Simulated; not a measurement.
# VFe, r2SCAN0: a self-consistent calculation at fixed positions

Program: an electronic-structure code (development build), plane waves with its own PAW datasets. The cell is strained, with displaced atoms. It was generated, and needn't be a real material.

## Input

Lengths are in Å, energies in eV and positions fractional. Keys for the starting density, mixing and convergence are left out.

```yaml
crystal:
  lattice:
    - [2.975351, 0.014317, -0.019519]
    - [0.014317, 3.011946, 0.073253]
    - [-0.019519, 0.073253, 2.848058]
  atoms:
    - { symbol: V, position: [0.488117, 0.48309, 0.478607], spin: 2.0 }
    - { symbol: Fe, position: [0.973004, 0.035703, 0.945398], spin: 4.0 }
kpoints:
  mp_grid: { grid: [6, 6, 6], shift: [0, 0, 0] }
magnetization:
  spin_polarized: true
scf:
  occupations: { method: fermi_dirac, width: 0.0205 }
hamiltonian:
  pseudopotentials: { kind: paw }
  xc: r2scan0
basis:
  ecutwfc: 500
```

## Result

- Free energy: -7398.7222 eV per cell, -3699.3611 eV per atom (its zero depends on the PAW datasets)
- Energy extrapolated to zero smearing: -7398.7222 eV per cell
- Valence electrons: 29
- k-points at the start of the run: 112
- Spin: collinear
- Total spin moment of the cell: about 1.0 μB

Electrons near each atom are the smooth valence density's integral over a sphere (radii in Å: V 1.40, Fe 1.40). The spheres may overlap, only waves up to 11 Å⁻¹ are summed, and the values aren't ionic charges. The spin moments are the program's own, from other spheres that don't overlap.

| Atom | Electrons | Spin moment, μB |
|---|---|---|
| V 1 | 12.54 | -1.82 |
| Fe 2 | 15.89 | 3.35 |

Long-wave Fourier components of the smooth valence density, as the integral over the cell of the density times exp(-iG·r), in electrons:

| h k l | d, Å | Re | Im |
|---|---|---|---|
| 0 1 0 | 3.009 | 2.79 | -3.45 |
| 1 0 0 | 2.975 | 2.88 | 1.30 |
| 0 0 1 | 2.845 | 2.43 | 2.65 |
| 1 1 0 | 2.126 | 14.7 | 0.61 |
| 0 1 1 | 2.121 | 14.6 | 2.48 |
| 1 -1 0 | 2.105 | 14.0 | 3.15 |
| 1 0 -1 | 2.071 | 14.3 | -1.83 |
| 1 0 1 | 2.042 | 13.0 | 5.35 |
| 0 1 -1 | 2.018 | 12.7 | -4.66 |
| 1 -1 -1 | 1.730 | 2.45 | 1.14 |
| 1 1 1 | 1.724 | 2.33 | 0.56 |
| 1 1 -1 | 1.683 | 1.80 | -2.87 |
| 1 -1 1 | 1.657 | 0.57 | 4.05 |
| 0 2 0 | 1.504 | 8.99 | -1.80 |

This state isn't known to be the ground state.
